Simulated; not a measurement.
# La3Br3Ga, PBEsol: a self-consistent calculation at fixed positions

Program: an electronic-structure code (development build), plane waves with its own PAW datasets. The cell is disordered. It was generated, and needn't be a real material.

## Input

Lengths are in Å, energies in eV and positions fractional. Keys for the starting density, mixing and convergence are left out.

```yaml
crystal:
  lattice:
    - [7.290271, 0.128229, -0.110484]
    - [-0.231493, 6.044789, 0.051441]
    - [-0.389661, 0.121215, 5.678091]
  atoms:
    - { symbol: La, position: [0.468403, 0.851082, 0.573686] }
    - { symbol: La, position: [0.969137, 0.800115, 0.584791] }
    - { symbol: La, position: [0.762321, 0.296063, 0.909858] }
    - { symbol: Br, position: [0.246656, 0.114148, 0.967317] }
    - { symbol: Br, position: [0.448379, 0.379418, 0.286332] }
    - { symbol: Br, position: [0.183262, 0.67963, 0.112483] }
    - { symbol: Ga, position: [0.081519, 0.299635, 0.363777] }
kpoints:
  mp_grid: { grid: [3, 3, 3], shift: [0.0, 0.5, 0.0] }
magnetization:
  spin_polarized: false
scf:
  occupations: { method: fermi_dirac }
  lower_state_search: "off"
hamiltonian:
  pseudopotentials: { kind: paw }
  xc: pbesol
basis:
  ecutwfc: 420
```

## Result

- Free energy: -30438.0133 eV per cell, -4348.2876 eV per atom (its zero depends on the PAW datasets)
- Energy extrapolated to zero smearing: -30437.8538 eV per cell
- Valence electrons: 67
- k-points at the start of the run: 14
- Spin: not polarised

Electrons near each atom are the smooth valence density's integral over a sphere (radii in Å: La 1.40, Br 1.40, Ga 1.40). The spheres may overlap, only waves up to 11 Å⁻¹ are summed, and the values aren't ionic charges.

| Atom | Electrons |
|---|---|
| La 1 | 8.14 |
| La 2 | 8.17 |
| La 3 | 8.09 |
| Br 4 | 6.09 |
| Br 5 | 6.10 |
| Br 6 | 6.11 |
| Ga 7 | 11.75 |

Long-wave Fourier components of the smooth valence density, as its integral over the cell times exp(-iG·r), in electrons:

| h k l | d, Å | Re | Im |
|---|---|---|---|
| 1 0 0 | 7.266 | 8.17 | -10.4 |
| 0 1 0 | 6.045 | -0.70 | -7.02 |
| 0 0 1 | 5.670 | -6.58 | -4.63 |
| 1 -1 0 | 4.689 | -3.31 | 2.39 |
| 1 0 -1 | 4.661 | 8.17 | 4.73 |
| 1 1 0 | 4.606 | -1.53 | -4.99 |
| 1 0 1 | 4.301 | -13.6 | -1.82 |
| 0 1 1 | 4.201 | -11.2 | 2.27 |
| 0 1 -1 | 4.074 | 7.72 | -15.6 |
| 1 -1 -1 | 3.759 | -13.5 | -3.87 |
| 2 0 0 | 3.633 | 5.96 | -4.61 |
| 1 1 -1 | 3.627 | 8.18 | -2.06 |
| 1 1 1 | 3.526 | 9.92 | 4.58 |
| 1 -1 1 | 3.484 | 2.43 | -13.3 |

This state isn't known to be the ground state.
